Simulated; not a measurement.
# CuKRb2F6, PBE0: a self-consistent calculation at fixed positions

Program: an electronic-structure code (development build), plane waves with its own PAW datasets. The cell is a known structure type with other elements put in, at an estimated volume. It was generated, and needn't be a real material.

## Input

Lengths are in Å, energies in eV and positions fractional. Keys for the starting density, mixing and convergence are left out.

```yaml
crystal:
  lattice:
    - [0.0, 4.46094, 4.46094]
    - [4.46094, 0.0, 4.46094]
    - [4.46094, 4.46094, 0.0]
  atoms:
    - { symbol: Cu, position: [0.0, 0.0, 0.0] }
    - { symbol: K, position: [0.5, 0.5, 0.5] }
    - { symbol: Rb, position: [0.25, 0.25, 0.25] }
    - { symbol: Rb, position: [0.75, 0.75, 0.75] }
    - { symbol: F, position: [0.228, 0.228, 0.772] }
    - { symbol: F, position: [0.772, 0.772, 0.228] }
    - { symbol: F, position: [0.772, 0.228, 0.228] }
    - { symbol: F, position: [0.228, 0.772, 0.772] }
    - { symbol: F, position: [0.228, 0.772, 0.228] }
    - { symbol: F, position: [0.772, 0.228, 0.772] }
kpoints:
  mp_grid: { grid: [2, 2, 2], shift: [0, 0, 0] }
magnetization:
  spin_polarized: false
scf:
  occupations: { method: fermi_dirac }
hamiltonian:
  pseudopotentials: { kind: paw }
  xc: pbe0
basis:
  ecutwfc: 420
```

## Result

The hybrid ran on the mesh above. Its free energy and density were then corrected to a 4×4×4 mesh, by adding the change that a PBE run showed between the two meshes.

- Free energy: -19555.7624 eV per cell, -1955.5762 eV per atom (its zero depends on the PAW datasets)
- Valence electrons: 88
- k-points at the start of the run: 3
- Spin: not polarised

Electrons near each atom are the smooth valence density's integral over a sphere (radii in Å: Cu 1.40, K 1.40, Rb 1.40, F 0.96). The spheres may overlap, only waves up to 11 Å⁻¹ are summed, and the values aren't ionic charges.

| Atom | Electrons |
|---|---|
| Cu 1 | 18.48 |
| K 2 | 7.95 |
| Rb 3 | 7.44 |
| Rb 4 | 7.44 |
| F 5 | 6.68 |
| F 6 | 6.68 |
| F 7 | 6.68 |
| F 8 | 6.68 |
| F 9 | 6.68 |
| F 10 | 6.68 |

Long-wave Fourier components of the smooth valence density, as its integral over the cell times exp(-iG·r), in electrons:

| h k l | d, Å | Re | Im |
|---|---|---|---|
| 0 0 1 | 5.151 | 15.2 | 0.00 |
| 0 1 0 | 5.151 | 15.2 | 0.00 |
| 1 0 0 | 5.151 | 15.2 | 0.00 |
| 1 1 1 | 5.151 | 15.2 | 0.00 |
| 0 1 1 | 4.461 | 24.1 | 0.00 |
| 1 0 1 | 4.461 | 24.1 | 0.00 |
| 1 1 0 | 4.461 | 24.1 | 0.00 |
| 0 1 -1 | 3.154 | 18.3 | 0.00 |
| 1 0 -1 | 3.154 | 18.3 | 0.00 |
| 1 1 2 | 3.154 | 18.3 | 0.00 |
| 1 2 1 | 3.154 | 18.3 | 0.00 |
| 1 -1 0 | 3.154 | 18.3 | 0.00 |
| 2 1 1 | 3.154 | 18.3 | 0.00 |
| 0 1 2 | 2.690 | 7.69 | 0.00 |

This state isn't known to be the ground state.
